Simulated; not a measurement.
# Co2Nb2O8Ni, a composed functional: a self-consistent calculation at fixed positions

Program: an electronic-structure code (development build), plane waves with its own PAW datasets. The cell is a crystal's, with a point defect. It was generated, and needn't be a real material.

## Input

Lengths are in Å, energies in eV and positions fractional. Keys for the starting density, mixing and convergence are left out.

```yaml
crystal:
  lattice:
    - [0.005635, 3.784093, 0.006464]
    - [6.133951, -1.882931, 0.000312]
    - [1.988867, -0.007743, -6.294184]
  atoms:
    - { symbol: Co, position: [0.187741, 0.400748, 0.176552] }
    - { symbol: Co, position: [0.805898, 0.605409, 0.79655] }
    - { symbol: Nb, position: [0.112639, 0.217451, 0.772681] }
    - { symbol: Nb, position: [0.910112, 0.801656, 0.227353] }
    - { symbol: O, position: [0.259877, 0.536756, 0.871257] }
    - { symbol: O, position: [0.731777, 0.475832, 0.165558] }
    - { symbol: O, position: [0.37347, 0.722852, 0.198667] }
    - { symbol: O, position: [0.656982, 0.268874, 0.792044] }
    - { symbol: O, position: [0.057511, 0.106235, 0.128893] }
    - { symbol: O, position: [0.93739, 0.870563, 0.855679] }
    - { symbol: O, position: [0.168774, 0.281729, 0.490582] }
    - { symbol: O, position: [0.857729, 0.714508, 0.516597] }
    - { symbol: Ni, position: [0.48491, 0.081199, 0.421557] }
kpoints:
  mp_grid: { grid: [5, 3, 3], shift: [0.0, 0.0, 0.0] }
magnetization:
  spin_polarized: false
scf:
  occupations: { method: fermi_dirac }
  lower_state_search: "off"
hamiltonian:
  pseudopotentials: { kind: paw }
  xc: { exchange: r2scan, correlation: pbesol }
basis:
  ecutwfc: 500
```

## Result

- Free energy: -29823.9452 eV per cell, -2294.1496 eV per atom (its zero depends on the PAW datasets)
- Energy extrapolated to zero smearing: -29823.8251 eV per cell
- Valence electrons: 126
- k-points at the start of the run: 23
- Spin: not polarised

Electrons near each atom are the smooth valence density's integral over a sphere (radii in Å: Co 1.39, Nb 1.40, O 0.95, Ni 1.38). The spheres may overlap, only waves up to 11 Å⁻¹ are summed, and the values aren't ionic charges.

| Atom | Electrons |
|---|---|
| Co 1 | 17.42 |
| Co 2 | 17.69 |
| Nb 3 | 12.17 |
| Nb 4 | 12.37 |
| O 5 | 5.74 |
| O 6 | 5.74 |
| O 7 | 5.83 |
| O 8 | 5.89 |
| O 9 | 5.91 |
| O 10 | 5.77 |
| O 11 | 5.83 |
| O 12 | 5.83 |
| Ni 13 | 17.08 |

Long-wave Fourier components of the smooth valence density, as its integral over the cell times exp(-iG·r), in electrons:

| h k l | d, Å | Re | Im |
|---|---|---|---|
| 0 0 1 | 6.295 | 5.94 | -7.00 |
| 0 1 0 | 5.853 | -11.5 | -6.84 |
| 0 1 1 | 5.123 | -19.1 | -0.71 |
| 0 1 -1 | 3.760 | -17.1 | 12.7 |
| 1 0 0 | 3.605 | 15.3 | -1.83 |
| 1 -1 0 | 3.596 | 15.7 | -8.67 |
| 1 -1 -1 | 3.260 | -1.56 | 5.17 |
| 1 0 1 | 3.256 | -1.62 | 5.94 |
| 0 1 2 | 3.203 | 16.4 | 6.20 |
| 0 0 2 | 3.148 | -26.3 | 8.13 |
| 0 2 1 | 3.024 | 23.0 | 4.38 |
| 1 0 -1 | 3.014 | 32.2 | -8.17 |
| 1 -1 1 | 3.002 | 23.1 | 15.9 |
| 0 2 0 | 2.926 | -4.75 | -11.5 |

This state isn't known to be the ground state.
